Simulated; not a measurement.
# ZrB6, LDA: a self-consistent calculation at fixed positions

Program: an electronic-structure code (development build), plane waves with its own PAW datasets. The cell is a known structure type with other elements put in, at an estimated volume. It was generated, and needn't be a real material.

## Input

Lengths are in Å, energies in eV and positions fractional. Keys for the starting density, mixing and convergence are left out.

```yaml
crystal:
  lattice:
    - [3.986133, 0.0, 0.0]
    - [0.0, 3.986133, 0.0]
    - [0.0, 0.0, 3.986133]
  atoms:
    - { symbol: Zr, position: [0.5, 0.5, 0.5] }
    - { symbol: B, position: [0.0, 0.0, 0.293] }
    - { symbol: B, position: [0.0, 0.0, 0.707] }
    - { symbol: B, position: [0.293, 0.0, 0.0] }
    - { symbol: B, position: [0.707, 0.0, 0.0] }
    - { symbol: B, position: [0.0, 0.293, 0.0] }
    - { symbol: B, position: [0.0, 0.707, 0.0] }
kpoints:
  mp_grid: { grid: [5, 5, 5], shift: [0.5, 0.5, 0.5] }
magnetization:
  spin_polarized: false
scf:
  occupations: { method: fermi_dirac }
  lower_state_search: "off"
hamiltonian:
  pseudopotentials: { kind: paw }
  xc: lda
basis:
  ecutwfc: 420
```

## Result

- Free energy: -4975.8693 eV per cell, -710.8385 eV per atom (its zero depends on the PAW datasets)
- Energy extrapolated to zero smearing: -4975.8408 eV per cell
- Valence electrons: 30
- k-points at the start of the run: 10
- Spin: not polarised

Electrons near each atom are the smooth valence density's integral over a sphere (radii in Å: Zr 1.40, B 1.15). The spheres may overlap, only waves up to 11 Å⁻¹ are summed, and the values aren't ionic charges.

| Atom | Electrons |
|---|---|
| Zr 1 | 9.76 |
| B 2 | 3.95 |
| B 3 | 3.95 |
| B 4 | 3.95 |
| B 5 | 3.95 |
| B 6 | 3.95 |
| B 7 | 3.95 |

Long-wave Fourier components of the smooth valence density, as its integral over the cell times exp(-iG·r), in electrons:

| h k l | d, Å | Re | Im |
|---|---|---|---|
| 0 0 1 | 3.986 | -0.75 | 0.00 |
| 0 1 0 | 3.986 | -0.75 | 0.00 |
| 1 0 0 | 3.986 | -0.75 | 0.00 |
| 0 1 1 | 2.819 | 6.63 | 0.00 |
| 0 1 -1 | 2.819 | 6.63 | 0.00 |
| 1 0 1 | 2.819 | 6.63 | 0.00 |
| 1 0 -1 | 2.819 | 6.63 | 0.00 |
| 1 1 0 | 2.819 | 6.63 | 0.00 |
| 1 -1 0 | 2.819 | 6.63 | 0.00 |
| 1 1 1 | 2.301 | -5.44 | 0.00 |
| 1 1 -1 | 2.301 | -5.44 | 0.00 |
| 1 -1 1 | 2.301 | -5.44 | 0.00 |
| 1 -1 -1 | 2.301 | -5.44 | 0.00 |
| 0 0 2 | 1.993 | 4.59 | 0.00 |

This state isn't known to be the ground state.
